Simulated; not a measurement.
# AsRbF6, BLYP: a self-consistent calculation at fixed positions

Program: an electronic-structure code (development build), plane waves with its own PAW datasets. The cell is a known structure type with other elements put in, at an estimated volume, with no exact symmetry. It was generated, and needn't be a real material.

## Input

Lengths are in Å, energies in eV and positions fractional. Keys for the starting density, mixing and convergence are left out.

```yaml
crystal:
  lattice:
    - [3.68835047, 2.13557477, 2.5353539]
    - [-3.65121216, 2.09735281, 2.51325463]
    - [-0.01453173, -4.23860599, 2.52910315]
  atoms:
    - { symbol: As, position: [0.987652, 0.993756, 0.016728] }
    - { symbol: Rb, position: [0.496707, 0.503355, 0.466543] }
    - { symbol: F, position: [0.724477, 0.772658, 0.108227] }
    - { symbol: F, position: [0.131472, 0.731517, 0.795233] }
    - { symbol: F, position: [0.823212, 0.116958, 0.72757] }
    - { symbol: F, position: [0.309537, 0.235133, 0.901666] }
    - { symbol: F, position: [0.909459, 0.275647, 0.20324] }
    - { symbol: F, position: [0.214537, 0.900745, 0.297316] }
kpoints:
  mp_grid: { grid: [4, 4, 4], shift: [0.0, 0.0, 0.0] }
magnetization:
  spin_polarized: false
scf:
  occupations: { method: fermi_dirac }
  lower_state_search: "off"
hamiltonian:
  pseudopotentials: { kind: paw }
  xc: blyp
basis:
  ecutwfc: 420
```

## Result

- Free energy: -13012.5744 eV per cell, -1626.5718 eV per atom (its zero depends on the PAW datasets)
- Energy extrapolated to zero smearing: -13012.5744 eV per cell
- Valence electrons: 66
- k-points at the start of the run: 36
- Spin: not polarised

Electrons near each atom are the smooth valence density's integral over a sphere (radii in Å: As 1.40, Rb 1.40, F 0.96). The spheres may overlap, only waves up to 11 Å⁻¹ are summed, and the values aren't ionic charges.

| Atom | Electrons |
|---|---|
| As 1 | 16.38 |
| Rb 2 | 7.47 |
| F 3 | 6.75 |
| F 4 | 6.68 |
| F 5 | 6.74 |
| F 6 | 6.65 |
| F 7 | 6.79 |
| F 8 | 6.72 |

Long-wave Fourier components of the smooth valence density, as its integral over the cell times exp(-iG·r), in electrons:

| h k l | d, Å | Re | Im |
|---|---|---|---|
| 1 0 0 | 4.893 | 16.3 | -0.77 |
| 0 0 1 | 4.873 | 16.9 | -2.58 |
| 0 1 0 | 4.843 | 15.4 | -0.02 |
| 1 0 -1 | 3.686 | 11.6 | 1.82 |
| 1 -1 0 | 3.670 | 14.2 | 0.83 |
| 0 1 -1 | 3.653 | 11.1 | -0.26 |
| 1 0 1 | 3.259 | 17.1 | 1.18 |
| 1 1 0 | 3.252 | 19.0 | 0.10 |
| 0 1 1 | 3.252 | 16.3 | -0.76 |
| 1 -1 -1 | 2.937 | 12.4 | 2.95 |
| 1 1 -1 | 2.929 | 11.5 | 1.83 |
| 1 -1 1 | 2.926 | 11.4 | -2.00 |
| 1 1 1 | 2.526 | -15.9 | 3.44 |
| 2 0 0 | 2.447 | -2.20 | 4.51 |

This state isn't known to be the ground state.
